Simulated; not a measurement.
# In2Bi2, a composed functional: a self-consistent calculation at fixed positions

Program: an electronic-structure code (development build), plane waves with its own PAW datasets. The cell matches entry 1527695 of the Crystallography Open Database, at 1.004 times its volume per atom.

## Input

Lengths are in Å, energies in eV and positions fractional. Keys for the starting density, mixing and convergence are left out.

```yaml
crystal:
  lattice:
    - [4.96558, 0.0, 0.0]
    - [0.0, 4.96558, 0.0]
    - [0.0, 0.0, 4.846119]
  atoms:
    - { symbol: In, position: [0.0, 0.0, 0.0] }
    - { symbol: In, position: [0.5, 0.5, 0.0] }
    - { symbol: Bi, position: [0.0, 0.5, 0.3918] }
    - { symbol: Bi, position: [0.5, 0.0, 0.6082] }
kpoints:
  mp_grid: { grid: [2, 2, 2], shift: [0, 0, 0] }
magnetization:
  spin_polarized: false
scf:
  occupations: { method: fermi_dirac }
hamiltonian:
  pseudopotentials: { kind: paw }
  xc:
    exchange: pbe
    correlation: pbe
    exx: { coeff: 0.425, omega: 0.116 }
basis:
  ecutwfc: 420
```

## Result

The hybrid ran on the mesh above. Its free energy and density were then corrected to a 4×4×4 mesh, by adding the change that a PBE run showed between the two meshes.

- Free energy: -36015.0637 eV per cell, -9003.7659 eV per atom (its zero depends on the PAW datasets)
- Valence electrons: 56
- k-points at the start of the run: 6
- Spin: not polarised

Electrons near each atom are the smooth valence density's integral over a sphere (radii in Å: In 1.40, Bi 1.40). The spheres may overlap, only waves up to 11 Å⁻¹ are summed, and the values aren't ionic charges.

| Atom | Electrons |
|---|---|
| In 1 | 11.33 |
| In 2 | 11.33 |
| Bi 3 | 12.78 |
| Bi 4 | 12.78 |

Long-wave Fourier components of the smooth valence density, as its integral over the cell times exp(-iG·r), in electrons:

| h k l | d, Å | Re | Im |
|---|---|---|---|
| 0 0 1 | 4.846 | 2.72 | 0.00 |
| 1 1 0 | 3.511 | -1.35 | 0.00 |
| 1 -1 0 | 3.511 | -1.35 | 0.00 |
| 0 1 1 | 3.468 | 0.00 | 11.4 |
| 0 1 -1 | 3.468 | 0.00 | -11.4 |
| 1 0 1 | 3.468 | 0.00 | -11.4 |
| 1 0 -1 | 3.468 | 0.00 | 11.4 |
| 1 1 1 | 2.843 | 25.8 | 0.00 |
| 1 1 -1 | 2.843 | 25.8 | 0.00 |
| 1 -1 1 | 2.843 | 25.8 | 0.00 |
| 1 -1 -1 | 2.843 | 25.8 | 0.00 |
| 0 2 0 | 2.483 | 25.0 | 0.00 |
| 2 0 0 | 2.483 | 25.0 | 0.00 |
| 0 0 2 | 2.423 | 14.7 | 0.00 |

This state isn't known to be the ground state.
